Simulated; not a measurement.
# KZn4As3, r2SCAN: a self-consistent calculation at fixed positions

Program: an electronic-structure code (development build), plane waves with its own PAW datasets. The cell is a known structure type with other elements put in, at an estimated volume. It was generated, and needn't be a real material.

## Input

Lengths are in Å, energies in eV and positions fractional. Keys for the starting density, mixing and convergence are left out.

```yaml
crystal:
  lattice:
    - [4.122944, 0.0, 0.0]
    - [-2.061472, 3.570575, 0.0]
    - [0.0, -2.38038, 11.613087]
  atoms:
    - { symbol: K, position: [0.5, 0.0, 0.5] }
    - { symbol: Zn, position: [0.30324, 0.60648, 0.90972] }
    - { symbol: Zn, position: [0.69676, 0.39352, 0.09028] }
    - { symbol: Zn, position: [0.08656, 0.17312, 0.25968] }
    - { symbol: Zn, position: [0.91344, 0.82688, 0.74032] }
    - { symbol: As, position: [0.23407, 0.46814, 0.70221] }
    - { symbol: As, position: [0.76593, 0.53186, 0.29779] }
    - { symbol: As, position: [0.0, 0.0, 0.0] }
kpoints:
  mp_grid: { grid: [5, 5, 2], shift: [0.0, 0.5, 0.5] }
magnetization:
  spin_polarized: false
scf:
  occupations: { method: fermi_dirac }
  lower_state_search: "off"
hamiltonian:
  pseudopotentials: { kind: paw }
  xc: r2scan
basis:
  ecutwfc: 500
```

## Result

- Free energy: -29441.9801 eV per cell, -3680.2475 eV per atom (its zero depends on the PAW datasets)
- Energy extrapolated to zero smearing: -29441.9787 eV per cell
- Valence electrons: 102
- k-points at the start of the run: 15
- Spin: not polarised

Electrons near each atom are the smooth valence density's integral over a sphere (radii in Å: K 1.40, Zn 1.40, As 1.40). The spheres may overlap, only waves up to 11 Å⁻¹ are summed, and the values aren't ionic charges.

| Atom | Electrons |
|---|---|
| K 1 | 7.88 |
| Zn 2 | 11.27 |
| Zn 3 | 11.27 |
| Zn 4 | 11.35 |
| Zn 5 | 11.35 |
| As 6 | 14.33 |
| As 7 | 14.33 |
| As 8 | 14.31 |

Long-wave Fourier components of the smooth valence density, as its integral over the cell times exp(-iG·r), in electrons:

| h k l | d, Å | Re | Im |
|---|---|---|---|
| 0 0 1 | 11.613 | 15.6 | 0.00 |
| 0 0 2 | 5.806 | -13.7 | 0.00 |
| 0 0 3 | 3.871 | 25.0 | 0.00 |
| 0 1 -1 | 3.552 | 17.3 | 0.00 |
| 1 0 0 | 3.552 | 17.3 | 0.00 |
| 1 -1 0 | 3.552 | 17.3 | 0.00 |
| 0 1 0 | 3.498 | -10.8 | 0.00 |
| 1 0 -1 | 3.498 | -10.8 | 0.00 |
| 1 -1 1 | 3.498 | -10.8 | 0.00 |
| 0 1 -2 | 3.304 | 30.1 | 0.00 |
| 1 0 1 | 3.304 | 30.1 | 0.00 |
| 1 -1 -1 | 3.304 | 30.1 | 0.00 |
| 0 1 1 | 3.178 | -17.8 | 0.00 |
| 1 0 -2 | 3.178 | -17.8 | 0.00 |

This state isn't known to be the ground state.
